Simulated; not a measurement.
# Rb2O2, PBE: a self-consistent calculation at fixed positions

Program: an electronic-structure code (development build), plane waves with its own PAW datasets. The cell is a known structure type with other elements put in, at an estimated volume. It was generated, and needn't be a real material.

## Input

Lengths are in Å, energies in eV and positions fractional. Keys for the starting density, mixing and convergence are left out.

```yaml
crystal:
  lattice:
    - [4.40013, 0.0, 0.0]
    - [0.0, 4.40013, 0.0]
    - [0.0, 0.0, 5.560162]
  atoms:
    - { symbol: Rb, position: [0.0, 0.5, 0.23851] }
    - { symbol: Rb, position: [0.5, 0.0, 0.76149] }
    - { symbol: O, position: [0.0, 0.0, 0.0] }
    - { symbol: O, position: [0.5, 0.5, 0.0] }
kpoints:
  mp_grid: { grid: [4, 4, 3], shift: [0.0, 0.0, 0.5] }
magnetization:
  spin_polarized: false
scf:
  occupations: { method: fermi_dirac, width: 0.0818 }
  lower_state_search: "off"
hamiltonian:
  pseudopotentials: { kind: paw }
  xc: pbe
basis:
  ecutwfc: 420
```

## Result

- Free energy: -7665.4993 eV per cell, -1916.3748 eV per atom (its zero depends on the PAW datasets)
- Energy extrapolated to zero smearing: -7665.4118 eV per cell
- Valence electrons: 30
- k-points at the start of the run: 12
- Spin: not polarised

Electrons near each atom are the smooth valence density's integral over a sphere (radii in Å: Rb 1.40, O 0.95). The spheres may overlap, only waves up to 11 Å⁻¹ are summed, and the values aren't ionic charges.

| Atom | Electrons |
|---|---|
| Rb 1 | 7.55 |
| Rb 2 | 7.55 |
| O 3 | 5.37 |
| O 4 | 5.37 |

Long-wave Fourier components of the smooth valence density, as its integral over the cell times exp(-iG·r), in electrons:

| h k l | d, Å | Re | Im |
|---|---|---|---|
| 0 0 1 | 5.560 | 12.5 | 0.00 |
| 0 1 1 | 3.450 | 0.00 | 9.87 |
| 0 1 -1 | 3.450 | 0.00 | -9.87 |
| 1 0 1 | 3.450 | 0.00 | -9.87 |
| 1 0 -1 | 3.450 | 0.00 | 9.87 |
| 1 1 0 | 3.111 | 0.38 | 0.00 |
| 1 -1 0 | 3.111 | 0.38 | 0.00 |
| 0 0 2 | 2.780 | 0.74 | 0.00 |
| 1 1 1 | 2.715 | 7.84 | 0.00 |
| 1 1 -1 | 2.715 | 7.84 | 0.00 |
| 1 -1 1 | 2.715 | 7.84 | 0.00 |
| 1 -1 -1 | 2.715 | 7.84 | 0.00 |
| 0 1 2 | 2.350 | 0.00 | 0.58 |
| 0 1 -2 | 2.350 | 0.00 | -0.58 |

This state isn't known to be the ground state.
